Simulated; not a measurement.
# O8RbCr4, PBE +U: a self-consistent calculation at fixed positions

Program: an electronic-structure code (development build), plane waves with its own PAW datasets. The cell matches entry 1525024 of the Crystallography Open Database, at 1.001 times its volume per atom.

## Input

Lengths are in Å, energies in eV and positions fractional. Keys for the starting density, mixing and convergence are left out.

```yaml
crystal:
  lattice:
    - [6.99368445, 1.47567192, 0.0]
    - [6.99368445, -1.47567192, 0.0]
    - [6.94907414, 0.0, -6.94907414]
  atoms:
    - { symbol: O, position: [0.162, 0.162, 0.377] }
    - { symbol: O, position: [0.838, 0.838, 0.623] }
    - { symbol: O, position: [0.153, 0.153, 0.642] }
    - { symbol: O, position: [0.847, 0.847, 0.358] }
    - { symbol: Rb, position: [0.5, 0.5, 0.0] }
    - { symbol: O, position: [0.54, 0.54, 0.299] }
    - { symbol: O, position: [0.46, 0.46, 0.701] }
    - { symbol: Cr, position: [0.163, 0.163, 0.184] }
    - { symbol: Cr, position: [0.837, 0.837, 0.816] }
    - { symbol: O, position: [0.205, 0.205, 0.949] }
    - { symbol: O, position: [0.795, 0.795, 0.051] }
    - { symbol: Cr, position: [0.347, 0.347, 0.489] }
    - { symbol: Cr, position: [0.653, 0.653, 0.511] }
kpoints:
  mp_grid: { grid: [6, 6, 3], shift: [0.5, 0.5, 0.5] }
magnetization:
  spin_polarized: true
scf:
  occupations: { method: fermi_dirac }
hamiltonian:
  pseudopotentials: { kind: paw }
  xc: pbe
  hubbard:
    projectors: all-electron-ortho-atomic
    sites: [{ species: Cr, l: d, u_eff: 1.3 }]
basis:
  ecutwfc: 420
```

## Result

- Free energy: -21319.3067 eV per cell, -1639.9467 eV per atom (its zero depends on the PAW datasets)
- Energy extrapolated to zero smearing: -21319.2540 eV per cell
- Valence electrons: 113
- k-points at the start of the run: 33
- Spin: collinear
- Total spin moment of the cell: about 9.0 μB

Electrons near each atom are the smooth valence density's integral over a sphere (radii in Å: O 0.95, Rb 1.40, Cr 1.40). The spheres may overlap, only waves up to 11 Å⁻¹ are summed, and the values aren't ionic charges. The spin moments are the program's own, from other spheres that don't overlap.

| Atom | Electrons | Spin moment, μB |
|---|---|---|
| O 1 | 5.74 | -0.14 |
| O 2 | 5.74 | -0.14 |
| O 3 | 5.73 | -0.03 |
| O 4 | 5.73 | -0.03 |
| Rb 5 | 7.52 | 0.00 |
| O 6 | 5.73 | -0.14 |
| O 7 | 5.73 | -0.14 |
| Cr 8 | 14.51 | 1.93 |
| Cr 9 | 14.51 | 1.93 |
| O 10 | 5.73 | -0.03 |
| O 11 | 5.73 | -0.03 |
| Cr 12 | 14.45 | 1.99 |
| Cr 13 | 14.45 | 1.99 |

Long-wave Fourier components of the smooth valence density, as the integral over the cell of the density times exp(-iG·r), in electrons:

| h k l | d, Å | Re | Im |
|---|---|---|---|
| 1 1 1 | 6.994 | -15.5 | 0.00 |
| 0 0 1 | 6.949 | -15.5 | 0.00 |
| 1 1 0 | 4.945 | -20.5 | 0.00 |
| 1 1 2 | 4.914 | -20.7 | 0.00 |
| 2 2 2 | 3.497 | 9.90 | 0.00 |
| 0 0 2 | 3.474 | 9.35 | 0.00 |
| 2 2 1 | 3.132 | 28.7 | 0.00 |
| 1 1 -1 | 3.120 | 18.2 | 0.00 |
| 2 2 3 | 3.116 | 18.0 | 0.00 |
| 1 1 3 | 3.104 | 28.8 | 0.00 |
| 1 0 0 | 2.828 | -1.22 | 0.00 |
| 0 1 0 | 2.828 | -1.22 | 0.00 |
| 1 0 1 | 2.827 | -1.31 | 0.00 |
| 0 1 1 | 2.827 | -1.31 | 0.00 |

This state isn't known to be the ground state.
